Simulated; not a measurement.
# Ba2YbTaO6, a composed functional: a self-consistent calculation at fixed positions

Program: an electronic-structure code (development build), plane waves with its own PAW datasets. The cell is strained, with displaced atoms. It was generated, and needn't be a real material.

## Input

Lengths are in Å, energies in eV and positions fractional. Keys for the starting density, mixing and convergence are left out.

```yaml
crystal:
  lattice:
    - [-0.038362, 4.125486, 4.277489]
    - [4.296487, 0.038044, 4.201083]
    - [4.36931, 4.121903, -0.034779]
  atoms:
    - { symbol: Ba, position: [0.25565, 0.239381, 0.239534] }
    - { symbol: Ba, position: [0.749738, 0.772978, 0.74458] }
    - { symbol: Yb, position: [0.555771, 0.487276, 0.46277] }
    - { symbol: Ta, position: [0.00422, 0.98502, 0.017815] }
    - { symbol: O, position: [0.766079, 0.210796, 0.218028] }
    - { symbol: O, position: [0.277835, 0.764599, 0.199959] }
    - { symbol: O, position: [0.280096, 0.723322, 0.771181] }
    - { symbol: O, position: [0.728485, 0.244437, 0.791039] }
    - { symbol: O, position: [0.219811, 0.274757, 0.718176] }
    - { symbol: O, position: [0.762649, 0.769031, 0.249565] }
kpoints:
  mp_grid: { grid: [4, 4, 4], shift: [0.0, 0.5, 0.0] }
magnetization:
  spin_polarized: false
scf:
  occupations: { method: methfessel_paxton, width: 0.1221 }
  lower_state_search: standard
hamiltonian:
  pseudopotentials: { kind: paw }
  xc: { exchange: r2scan, correlation: pbesol }
basis:
  ecutwfc: 500
```

## Result

- Free energy: -39158.9017 eV per cell, -3915.8902 eV per atom (its zero depends on the PAW datasets)
- Energy extrapolated to zero smearing: -39158.8963 eV per cell
- Valence electrons: 93
- k-points at the start of the run: 32
- Spin: not polarised

Electrons near each atom are the smooth valence density's integral over a sphere (radii in Å: Ba 1.40, Yb 1.40, Ta 1.40, O 0.95). The spheres may overlap, only waves up to 11 Å⁻¹ are summed, and the values aren't ionic charges.

| Atom | Electrons |
|---|---|
| Ba 1 | 7.35 |
| Ba 2 | 7.35 |
| Yb 3 | 22.26 |
| Ta 4 | 11.86 |
| O 5 | 5.84 |
| O 6 | 5.82 |
| O 7 | 5.67 |
| O 8 | 5.77 |
| O 9 | 5.67 |
| O 10 | 5.83 |

Long-wave Fourier components of the smooth valence density, as the integral over the cell of the density times exp(-iG·r), in electrons:

| h k l | d, Å | Re | Im |
|---|---|---|---|
| 1 0 0 | 4.933 | -10.5 | 6.74 |
| 0 0 1 | 4.926 | -6.12 | -5.46 |
| 1 1 1 | 4.878 | -6.09 | 0.67 |
| 0 1 0 | 4.818 | -8.45 | -0.71 |
| 0 1 1 | 4.351 | 27.1 | 2.77 |
| 1 1 0 | 4.255 | 26.7 | -2.89 |
| 1 0 1 | 4.104 | 26.6 | -3.36 |
| 1 0 -1 | 3.082 | 17.5 | -7.40 |
| 1 2 1 | 3.004 | 21.2 | -1.27 |
| 1 1 2 | 2.998 | 20.8 | 2.40 |
| 1 -1 0 | 2.973 | 18.9 | -2.61 |
| 2 1 1 | 2.969 | 19.1 | -7.45 |
| 0 1 -1 | 2.939 | 20.2 | 2.40 |
| 0 1 2 | 2.626 | -8.49 | -9.46 |

This state isn't known to be the ground state.
